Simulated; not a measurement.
# Ge12O24, PBEsol +U: a self-consistent calculation at fixed positions

Program: an electronic-structure code (development build), plane waves with its own PAW datasets. The cell is a crystal's, with a point defect. It was generated, and needn't be a real material.

## Input

Lengths are in Å, energies in eV and positions fractional. Keys for the starting density, mixing and convergence are left out.

```yaml
crystal:
  lattice:
    - [4.43884414, 4.43884414, 0.0]
    - [-4.43884414, 4.43884414, 0.0]
    - [0.0, 0.0, 8.7889114]
  atoms:
    - { symbol: Ge, position: [0.0, 0.013793426, 0.011729104] }
    - { symbol: Ge, position: [0.0, 0.0, 0.333333333] }
    - { symbol: Ge, position: [0.0, 0.013793426, 0.654937563] }
    - { symbol: Ge, position: [0.5, 0.5, 0.0] }
    - { symbol: Ge, position: [0.5, 0.5, 0.333333333] }
    - { symbol: Ge, position: [0.5, 0.5, 0.666666667] }
    - { symbol: Ge, position: [0.5, 0.0, 0.166666667] }
    - { symbol: Ge, position: [0.5, 0.0, 0.5] }
    - { symbol: Ge, position: [0.5, 0.0, 0.833333333] }
    - { symbol: Ge, position: [0.0, 0.5, 0.166666667] }
    - { symbol: Ge, position: [0.0, 0.5, 0.5] }
    - { symbol: Ge, position: [0.0, 0.478554092, 0.833333333] }
    - { symbol: O, position: [0.304, 0.0, 0.0] }
    - { symbol: O, position: [0.304, 0.0, 0.333333333] }
    - { symbol: O, position: [0.304, 0.0, 0.666666667] }
    - { symbol: O, position: [0.804, 0.5, 0.0] }
    - { symbol: O, position: [0.804, 0.5, 0.333333333] }
    - { symbol: O, position: [0.804, 0.5, 0.666666667] }
    - { symbol: O, position: [0.696, 0.0, 0.0] }
    - { symbol: O, position: [0.696, 0.0, 0.333333333] }
    - { symbol: O, position: [0.696, 0.0, 0.666666667] }
    - { symbol: O, position: [0.196, 0.5, 0.0] }
    - { symbol: O, position: [0.196, 0.5, 0.333333333] }
    - { symbol: O, position: [0.196, 0.5, 0.666666667] }
    - { symbol: O, position: [0.5, 0.696, 0.166666667] }
    - { symbol: O, position: [0.5, 0.696, 0.5] }
    - { symbol: O, position: [0.5, 0.696, 0.833333333] }
    - { symbol: O, position: [0.0, 0.196, 0.166666667] }
    - { symbol: O, position: [0.0, 0.196, 0.5] }
    - { symbol: O, position: [0.0, 0.196, 0.833333333] }
    - { symbol: O, position: [0.5, 0.304, 0.166666667] }
    - { symbol: O, position: [0.5, 0.304, 0.5] }
    - { symbol: O, position: [0.5, 0.304, 0.833333333] }
    - { symbol: O, position: [0.0, 0.804, 0.166666667] }
    - { symbol: O, position: [0.0, 0.804, 0.5] }
    - { symbol: O, position: [0.0, 0.804, 0.833333333], spin: 1.0 }
kpoints:
  mp_grid: { grid: [3, 3, 2], shift: [0.5, 0.5, 0.0] }
magnetization:
  spin_polarized: true
scf:
  occupations: { method: gaussian, width: 0.0558 }
hamiltonian:
  pseudopotentials: { kind: paw }
  xc: pbesol
  hubbard:
    projectors: all-electron-ortho-atomic
    sites: [{ species: O, l: p, u_eff: 7.35 }]
basis:
  ecutwfc: 420
total_charge: 1
```

## Result

- Free energy: -64443.5913 eV per cell, -1790.0998 eV per atom (its zero depends on the PAW datasets)
- Energy extrapolated to zero smearing: -64443.5913 eV per cell
- Valence electrons: 311
- k-points at the start of the run: 8
- Spin: collinear

Electrons near each atom are the smooth valence density's integral over a sphere (radii in Å: Ge 1.40, O 0.95). The spheres may overlap, only waves up to 11 Å⁻¹ are summed, and the values aren't ionic charges. The spin moments are the program's own, from other spheres that don't overlap.

| Atom | Electrons | Spin moment, μB |
|---|---|---|
| Ge 1 | 14.20 | 0.00 |
| Ge 2 | 14.08 | 0.00 |
| Ge 3 | 14.20 | 0.00 |
| Ge 4 | 14.08 | 0.00 |
| Ge 5 | 14.07 | 0.00 |
| Ge 6 | 14.08 | 0.00 |
| Ge 7 | 14.07 | 0.00 |
| Ge 8 | 14.07 | 0.00 |
| Ge 9 | 14.08 | 0.00 |
| Ge 10 | 14.07 | 0.00 |
| Ge 11 | 14.07 | 0.00 |
| Ge 12 | 14.20 | 0.00 |
| O 13 | 5.85 | 0.01 |
| O 14 | 5.84 | 0.00 |
| O 15 | 5.85 | 0.01 |
| O 16 | 5.84 | 0.00 |
| O 17 | 5.84 | 0.00 |
| O 18 | 5.84 | 0.00 |
| O 19 | 5.85 | 0.01 |
| O 20 | 5.84 | 0.00 |
| O 21 | 5.85 | 0.01 |
| O 22 | 5.84 | 0.00 |
| O 23 | 5.84 | 0.00 |
| O 24 | 5.84 | 0.00 |
| O 25 | 5.85 | 0.00 |
| O 26 | 5.85 | 0.00 |
| O 27 | 5.84 | 0.00 |
| O 28 | 5.91 | 0.00 |
| O 29 | 5.91 | 0.00 |
| O 30 | 5.89 | 0.00 |
| O 31 | 5.85 | 0.00 |
| O 32 | 5.85 | 0.00 |
| O 33 | 5.85 | 0.00 |
| O 34 | 5.85 | 0.00 |
| O 35 | 5.85 | 0.00 |
| O 36 | 5.50 | 0.84 |

Long-wave Fourier components of the smooth valence density, as its integral over the cell times exp(-iG·r), in electrons:

| h k l | d, Å | Re | Im |
|---|---|---|---|
| 0 0 1 | 8.789 | -0.94 | -1.63 |
| 0 1 0 | 6.277 | -0.11 | -3.91 |
| 1 0 0 | 6.277 | -0.29 | 0.00 |
| 0 1 1 | 5.108 | 1.55 | -2.69 |
| 0 1 -1 | 5.108 | -3.11 | 0.00 |
| 1 0 1 | 5.108 | -0.87 | -1.51 |
| 1 0 -1 | 5.108 | -0.87 | 1.51 |
| 1 1 0 | 4.439 | -0.07 | -3.59 |
| 1 -1 0 | 4.439 | -0.07 | 3.59 |
| 0 0 2 | 4.394 | 1.49 | -2.58 |
| 1 1 1 | 3.962 | 1.43 | -2.47 |
| 1 1 -1 | 3.962 | -2.85 | 0.00 |
| 1 -1 1 | 3.962 | -2.85 | 0.00 |
| 1 -1 -1 | 3.962 | 1.43 | 2.47 |

This state isn't known to be the ground state.
